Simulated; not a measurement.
# Cd4Na4Sb4, PBE: a self-consistent calculation at fixed positions

Program: an electronic-structure code (development build), plane waves with its own PAW datasets. The cell is disordered. It was generated, and needn't be a real material.

## Input

Lengths are in Å, energies in eV and positions fractional. Keys for the starting density, mixing and convergence are left out.

```yaml
crystal:
  lattice:
    - [6.37748, 1.169587, 0.359087]
    - [0.492352, 7.594116, 0.405808]
    - [0.567664, 0.326901, 7.752549]
  atoms:
    - { symbol: Cd, position: [0.260667, 0.788237, 0.574834] }
    - { symbol: Cd, position: [0.654906, 0.097254, 0.17799] }
    - { symbol: Cd, position: [0.208014, 0.507094, 0.334156] }
    - { symbol: Cd, position: [0.913909, 0.862167, 0.886361] }
    - { symbol: Na, position: [0.205497, 0.911604, 0.171545] }
    - { symbol: Na, position: [0.469491, 0.473346, 0.952986] }
    - { symbol: Na, position: [0.035784, 0.463757, 0.739127] }
    - { symbol: Na, position: [0.748492, 0.828899, 0.520823] }
    - { symbol: Sb, position: [0.017892, 0.175813, 0.474232] }
    - { symbol: Sb, position: [0.892201, 0.398557, 0.142258] }
    - { symbol: Sb, position: [0.456194, 0.060774, 0.833403] }
    - { symbol: Sb, position: [0.554221, 0.350416, 0.56605] }
kpoints:
  mp_grid: { grid: [3, 3, 3], shift: [0.5, 0.5, 0.5] }
magnetization:
  spin_polarized: false
scf:
  occupations: { method: fermi_dirac, width: 0.0213 }
  lower_state_search: "off"
hamiltonian:
  pseudopotentials: { kind: paw }
  xc: pbe
basis:
  ecutwfc: 420
```

## Result

- Free energy: -64901.4911 eV per cell, -5408.4576 eV per atom (its zero depends on the PAW datasets)
- Energy extrapolated to zero smearing: -64901.4878 eV per cell
- Valence electrons: 176
- k-points at the start of the run: 14
- Spin: not polarised

Electrons near each atom are the smooth valence density's integral over a sphere (radii in Å: Cd 1.40, Na 1.40, Sb 1.40). The spheres may overlap, only waves up to 11 Å⁻¹ are summed, and the values aren't ionic charges.

| Atom | Electrons |
|---|---|
| Cd 1 | 18.66 |
| Cd 2 | 18.64 |
| Cd 3 | 18.69 |
| Cd 4 | 18.65 |
| Na 5 | 8.25 |
| Na 6 | 8.24 |
| Na 7 | 8.27 |
| Na 8 | 8.23 |
| Sb 9 | 13.02 |
| Sb 10 | 13.01 |
| Sb 11 | 13.02 |
| Sb 12 | 12.99 |

Long-wave Fourier components of the smooth valence density, as the integral over the cell of the density times exp(-iG·r), in electrons:

| h k l | d, Å | Re | Im |
|---|---|---|---|
| 0 0 1 | 7.691 | -11.2 | -3.22 |
| 0 1 0 | 7.369 | 7.62 | -5.35 |
| 1 0 0 | 6.253 | 9.23 | -6.78 |
| 0 1 1 | 5.516 | -6.16 | 7.45 |
| 1 1 0 | 5.443 | 13.3 | 32.2 |
| 1 0 1 | 5.147 | -0.38 | 17.9 |
| 0 1 -1 | 5.146 | 31.8 | -12.7 |
| 1 1 1 | 4.796 | -13.9 | 6.96 |
| 1 0 -1 | 4.602 | -4.16 | 30.0 |
| 1 -1 0 | 4.295 | -26.3 | 4.36 |
| 1 1 -1 | 4.158 | -13.6 | 14.4 |
| 0 0 2 | 3.846 | 5.57 | -6.31 |
| 1 -1 1 | 3.811 | 24.5 | 2.88 |
| 1 -1 -1 | 3.691 | -20.8 | -34.7 |

This state isn't known to be the ground state.
